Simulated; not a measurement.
# FeB15P16, LDA: a self-consistent calculation at fixed positions

Program: an electronic-structure code (development build), plane waves with its own PAW datasets. The cell is a crystal's, with a point defect. It was generated, and needn't be a real material.

## Input

Lengths are in Å, energies in eV and positions fractional. Keys for the starting density, mixing and convergence are left out.

```yaml
crystal:
  lattice:
    - [-4.52672752, 4.52672752, 4.52672752]
    - [4.52672752, -4.52672752, 4.52672752]
    - [4.52672752, 4.52672752, -4.52672752]
  atoms:
    - { symbol: Fe, position: [0.0, 0.0, 0.0], spin: 4.0 }
    - { symbol: B, position: [0.0, 0.25, 0.75] }
    - { symbol: B, position: [0.0, 0.5, 0.5] }
    - { symbol: B, position: [0.0, 0.75, 0.25] }
    - { symbol: B, position: [0.25, 0.0, 0.75] }
    - { symbol: B, position: [0.25, 0.25, 0.5] }
    - { symbol: B, position: [0.25, 0.5, 0.25] }
    - { symbol: B, position: [0.25, 0.75, 0.0] }
    - { symbol: B, position: [0.5, 0.0, 0.5] }
    - { symbol: B, position: [0.5, 0.25, 0.25] }
    - { symbol: B, position: [0.5, 0.5, 0.0] }
    - { symbol: B, position: [0.5, 0.75, 0.75] }
    - { symbol: B, position: [0.75, 0.0, 0.25] }
    - { symbol: B, position: [0.75, 0.25, 0.0] }
    - { symbol: B, position: [0.75, 0.5, 0.75] }
    - { symbol: B, position: [0.75, 0.75, 0.5] }
    - { symbol: P, position: [0.25, 0.25, 0.25] }
    - { symbol: P, position: [0.25, 0.5, 0.0] }
    - { symbol: P, position: [0.25, 0.75, 0.75] }
    - { symbol: P, position: [0.25, 0.0, 0.5] }
    - { symbol: P, position: [0.5, 0.25, 0.0] }
    - { symbol: P, position: [0.5, 0.5, 0.75] }
    - { symbol: P, position: [0.5, 0.75, 0.5] }
    - { symbol: P, position: [0.5, 0.0, 0.25] }
    - { symbol: P, position: [0.75, 0.25, 0.75] }
    - { symbol: P, position: [0.75, 0.5, 0.5] }
    - { symbol: P, position: [0.75, 0.75, 0.25] }
    - { symbol: P, position: [0.75, 0.0, 0.0] }
    - { symbol: P, position: [0.0, 0.25, 0.5] }
    - { symbol: P, position: [0.0, 0.5, 0.25] }
    - { symbol: P, position: [0.0, 0.75, 0.0] }
    - { symbol: P, position: [0.0, 0.0, 0.75] }
kpoints:
  mp_grid: { grid: [3, 3, 3], shift: [0.5, 0.5, 0.5] }
magnetization:
  spin_polarized: true
scf:
  occupations: { method: fermi_dirac, width: 0.0458 }
hamiltonian:
  pseudopotentials: { kind: paw }
  xc: lda
basis:
  ecutwfc: 420
total_charge: -1
```

## Result

- Free energy: -18282.9374 eV per cell, -571.3418 eV per atom (its zero depends on the PAW datasets)
- Energy extrapolated to zero smearing: -18282.9112 eV per cell
- Valence electrons: 142
- k-points at the start of the run: 4
- Spin: collinear, with every site's spin moment under 0.01 μB

Electrons near each atom are the smooth valence density's integral over a sphere (radii in Å: Fe 1.40, B 1.15, P 1.39). The spheres may overlap, only waves up to 11 Å⁻¹ are summed, and the values aren't ionic charges.

| Atom | Electrons |
|---|---|
| Fe 1 | 17.60 |
| B 2 | 3.31 |
| B 3 | 3.32 |
| B 4 | 3.31 |
| B 5 | 3.31 |
| B 6 | 3.31 |
| B 7 | 3.31 |
| B 8 | 3.31 |
| B 9 | 3.32 |
| B 10 | 3.31 |
| B 11 | 3.32 |
| B 12 | 3.31 |
| B 13 | 3.31 |
| B 14 | 3.31 |
| B 15 | 3.31 |
| B 16 | 3.31 |
| P 17 | 5.60 |
| P 18 | 5.23 |
| P 19 | 5.23 |
| P 20 | 5.23 |
| P 21 | 5.23 |
| P 22 | 5.23 |
| P 23 | 5.23 |
| P 24 | 5.23 |
| P 25 | 5.23 |
| P 26 | 5.23 |
| P 27 | 5.23 |
| P 28 | 5.60 |
| P 29 | 5.23 |
| P 30 | 5.23 |
| P 31 | 5.60 |
| P 32 | 5.60 |

Long-wave Fourier components of the smooth valence density, as its integral over the cell times exp(-iG·r), in electrons:

| h k l | d, Å | Re | Im |
|---|---|---|---|
| 0 0 1 | 6.402 | 12.4 | 0.00 |
| 0 1 0 | 6.402 | 12.4 | 0.00 |
| 0 1 -1 | 6.402 | 12.4 | 0.00 |
| 1 0 0 | 6.402 | 12.4 | 0.00 |
| 1 0 -1 | 6.402 | 12.4 | 0.00 |
| 1 -1 0 | 6.402 | 12.4 | 0.00 |
| 1 1 -1 | 4.527 | 11.6 | 0.00 |
| 1 -1 1 | 4.527 | 11.6 | 0.00 |
| 1 -1 -1 | 4.527 | 11.6 | 0.00 |
| 2 -1 -1 | 3.696 | 11.0 | -0.06 |
| 0 1 1 | 3.696 | 11.0 | 0.06 |
| 0 1 -2 | 3.696 | 11.0 | 0.06 |
| 0 2 -1 | 3.696 | 11.0 | -0.06 |
| 1 0 1 | 3.696 | 11.0 | 0.06 |

This state isn't known to be the ground state.
